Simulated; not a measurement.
# Er2Si2K2Se8, PBE: a self-consistent calculation at fixed positions

Program: an electronic-structure code (development build), plane waves with its own PAW datasets. The cell is a known structure type with other elements put in, at an estimated volume. It was generated, and needn't be a real material.

## Input

Lengths are in Å, energies in eV and positions fractional. Keys for the starting density, mixing and convergence are left out.

```yaml
crystal:
  lattice:
    - [6.555622, 0.0, 0.0]
    - [0.0, 6.714769, 0.0]
    - [-2.675767, 0.0, 8.31906]
  atoms:
    - { symbol: Er, position: [0.27007, 0.21137, 0.44926] }
    - { symbol: Er, position: [0.72993, 0.71137, 0.55074] }
    - { symbol: Si, position: [0.7165, 0.1785, 0.32] }
    - { symbol: Si, position: [0.2835, 0.6785, 0.68] }
    - { symbol: K, position: [0.2251, 0.1914, 0.934] }
    - { symbol: K, position: [0.7749, 0.6914, 0.066] }
    - { symbol: Se, position: [0.4811, 0.9418, 0.7095] }
    - { symbol: Se, position: [0.5189, 0.4418, 0.2905] }
    - { symbol: Se, position: [0.5205, 0.4424, 0.7267] }
    - { symbol: Se, position: [0.4795, 0.9424, 0.2733] }
    - { symbol: Se, position: [0.9116, 0.1777, 0.1645] }
    - { symbol: Se, position: [0.0884, 0.6777, 0.8355] }
    - { symbol: Se, position: [0.0858, 0.6324, 0.4343] }
    - { symbol: Se, position: [0.9142, 0.1324, 0.5657] }
kpoints:
  mp_grid: { grid: [3, 3, 2], shift: [0.0, 0.0, 0.5] }
magnetization:
  spin_polarized: false
scf:
  occupations: { method: cold, width: 0.061 }
  lower_state_search: "off"
hamiltonian:
  pseudopotentials: { kind: paw }
  xc: pbe
basis:
  ecutwfc: 420
```

## Result

- Free energy: -72285.7069 eV per cell, -5163.2648 eV per atom (its zero depends on the PAW datasets)
- Energy extrapolated to zero smearing: -72285.7172 eV per cell
- Valence electrons: 198
- k-points at the start of the run: 6
- Spin: not polarised

Electrons near each atom are the smooth valence density's integral over a sphere (radii in Å: Er 1.40, Si 1.40, K 1.40, Se 1.40). The spheres may overlap, only waves up to 11 Å⁻¹ are summed, and the values aren't ionic charges.

| Atom | Electrons |
|---|---|
| Er 1 | 19.94 |
| Er 2 | 19.94 |
| Si 3 | 4.37 |
| Si 4 | 4.37 |
| K 5 | 7.81 |
| K 6 | 7.81 |
| Se 7 | 15.26 |
| Se 8 | 15.26 |
| Se 9 | 15.23 |
| Se 10 | 15.23 |
| Se 11 | 15.25 |
| Se 12 | 15.25 |
| Se 13 | 15.23 |
| Se 14 | 15.23 |

Long-wave Fourier components of the smooth valence density, as its integral over the cell times exp(-iG·r), in electrons:

| h k l | d, Å | Re | Im |
|---|---|---|---|
| 0 0 1 | 8.319 | -51.2 | 0.00 |
| 1 0 0 | 6.241 | -11.7 | 0.00 |
| 1 0 -1 | 5.941 | 2.74 | 0.00 |
| 0 1 1 | 5.225 | -23.3 | -6.37 |
| 0 1 -1 | 5.225 | 23.3 | 6.37 |
| 1 1 0 | 4.571 | -17.5 | -2.04 |
| 1 -1 0 | 4.571 | 17.5 | -2.04 |
| 1 1 -1 | 4.450 | 24.3 | -0.27 |
| 1 -1 -1 | 4.450 | -24.3 | -0.27 |
| 1 0 1 | 4.389 | 11.8 | 0.00 |
| 0 0 2 | 4.160 | -8.50 | 0.00 |
| 1 0 -2 | 4.087 | 2.09 | 0.00 |
| 1 1 1 | 3.674 | 8.21 | -1.67 |
| 1 -1 1 | 3.674 | -8.21 | -1.67 |

This state isn't known to be the ground state.
